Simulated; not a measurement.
# ZrN, PBE: a self-consistent calculation at fixed positions

Program: an electronic-structure code (development build), plane waves with its own PAW datasets. The cell matches entry 1011361 of the Crystallography Open Database, at 1.018 times its volume per atom.

## Input

Lengths are in Å, energies in eV and positions fractional. Keys for the starting density, mixing and convergence are left out.

```yaml
crystal:
  lattice:
    - [0.0, 2.328664, 2.328664]
    - [2.328664, 0.0, 2.328664]
    - [2.328664, 2.328664, 0.0]
  atoms:
    - { symbol: Zr, position: [0.0, 0.0, 0.0] }
    - { symbol: "N", position: [0.5, 0.5, 0.5] }
kpoints:
  mp_grid: { grid: [7, 7, 7], shift: [0.0, 0.0, 0.0] }
magnetization:
  spin_polarized: false
scf:
  occupations: { method: gaussian, width: 0.1746 }
  lower_state_search: "off"
hamiltonian:
  pseudopotentials: { kind: paw }
  xc: pbe
basis:
  ecutwfc: 420
```

## Result

- Free energy: -4571.2712 eV per cell, -2285.6356 eV per atom (its zero depends on the PAW datasets)
- Energy extrapolated to zero smearing: -4571.2652 eV per cell
- Valence electrons: 17
- k-points at the start of the run: 20
- Spin: not polarised

Electrons near each atom are the smooth valence density's integral over a sphere (radii in Å: Zr 1.40, N 1.02). The spheres may overlap, only waves up to 11 Å⁻¹ are summed, and the values aren't ionic charges.

| Atom | Electrons |
|---|---|
| Zr 1 | 10.23 |
| N 2 | 4.91 |

Long-wave Fourier components of the smooth valence density, as its integral over the cell times exp(-iG·r), in electrons:

| h k l | d, Å | Re | Im |
|---|---|---|---|
| 0 0 1 | 2.689 | 2.04 | 0.00 |
| 0 1 0 | 2.689 | 2.04 | 0.00 |
| 1 0 0 | 2.689 | 2.04 | 0.00 |
| 1 1 1 | 2.689 | 2.04 | 0.00 |
| 0 1 1 | 2.329 | 6.81 | 0.00 |
| 1 0 1 | 2.329 | 6.81 | 0.00 |
| 1 1 0 | 2.329 | 6.81 | 0.00 |
| 0 1 -1 | 1.647 | 3.27 | 0.00 |
| 1 0 -1 | 1.647 | 3.27 | 0.00 |
| 1 1 2 | 1.647 | 3.27 | 0.00 |
| 1 2 1 | 1.647 | 3.27 | 0.00 |
| 1 -1 0 | 1.647 | 3.27 | 0.00 |
| 2 1 1 | 1.647 | 3.27 | 0.00 |
| 1 1 -1 | 1.404 | 0.28 | 0.00 |

This state isn't known to be the ground state.
